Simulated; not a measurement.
# CsBAg5S2, r2SCANh: a self-consistent calculation at fixed positions

Program: an electronic-structure code (development build), plane waves with its own PAW datasets. The cell is a known structure type with other elements put in, at an estimated volume. It was generated, and needn't be a real material.

## Input

Lengths are in Å, energies in eV and positions fractional. Keys for the starting density, mixing and convergence are left out.

```yaml
crystal:
  lattice:
    - [4.132567, 0.0, 0.0]
    - [0.0, 4.132567, 0.0]
    - [0.0, 0.0, 10.829411]
  atoms:
    - { symbol: Cs, position: [0.5, 0.5, 0.5] }
    - { symbol: B, position: [0.5, 0.5, 0.0] }
    - { symbol: Ag, position: [0.0, 0.0, 0.0] }
    - { symbol: Ag, position: [0.0, 0.5, 0.1962] }
    - { symbol: Ag, position: [0.5, 0.0, 0.1962] }
    - { symbol: Ag, position: [0.0, 0.5, 0.8038] }
    - { symbol: Ag, position: [0.5, 0.0, 0.8038] }
    - { symbol: S, position: [0.0, 0.0, 0.32073] }
    - { symbol: S, position: [0.0, 0.0, 0.67927] }
kpoints:
  mp_grid: { grid: [3, 3, 1], shift: [0, 0, 0] }
magnetization:
  spin_polarized: false
scf:
  occupations: { method: cold, width: 0.0487 }
hamiltonian:
  pseudopotentials: { kind: paw }
  xc: r2scanh
basis:
  ecutwfc: 500
```

## Result

The hybrid ran on the mesh above. Its free energy and density were then corrected to a 4×4×2 mesh, by adding the change that an r2SCAN run showed between the two meshes.

- Free energy: -45671.2472 eV per cell, -5074.5830 eV per atom (its zero depends on the PAW datasets)
- Valence electrons: 119
- k-points at the start of the run: 3
- Spin: not polarised

Electrons near each atom are the smooth valence density's integral over a sphere (radii in Å: Cs 1.40, B 1.15, Ag 1.40, S 1.32). The spheres may overlap, only waves up to 11 Å⁻¹ are summed, and the values aren't ionic charges.

| Atom | Electrons |
|---|---|
| Cs 1 | 6.70 |
| B 2 | 2.00 |
| Ag 3 | 17.96 |
| Ag 4 | 18.14 |
| Ag 5 | 18.14 |
| Ag 6 | 18.14 |
| Ag 7 | 18.14 |
| S 8 | 5.45 |
| S 9 | 5.45 |

Long-wave Fourier components of the smooth valence density, as its integral over the cell times exp(-iG·r), in electrons:

| h k l | d, Å | Re | Im |
|---|---|---|---|
| 0 0 1 | 10.829 | 32.5 | 0.00 |
| 0 0 2 | 5.415 | -32.6 | 0.00 |
| 0 1 0 | 4.133 | 16.3 | 0.00 |
| 1 0 0 | 4.133 | 16.3 | 0.00 |
| 0 1 1 | 3.861 | 14.1 | 0.00 |
| 0 1 -1 | 3.861 | 14.1 | 0.00 |
| 1 0 1 | 3.861 | 14.1 | 0.00 |
| 1 0 -1 | 3.861 | 14.1 | 0.00 |
| 0 0 3 | 3.610 | -29.7 | 0.00 |
| 0 1 2 | 3.285 | 4.73 | 0.00 |
| 0 1 -2 | 3.285 | 4.73 | 0.00 |
| 1 0 2 | 3.285 | 4.73 | 0.00 |
| 1 0 -2 | 3.285 | 4.73 | 0.00 |
| 1 1 0 | 2.922 | -28.2 | 0.00 |

This state isn't known to be the ground state.
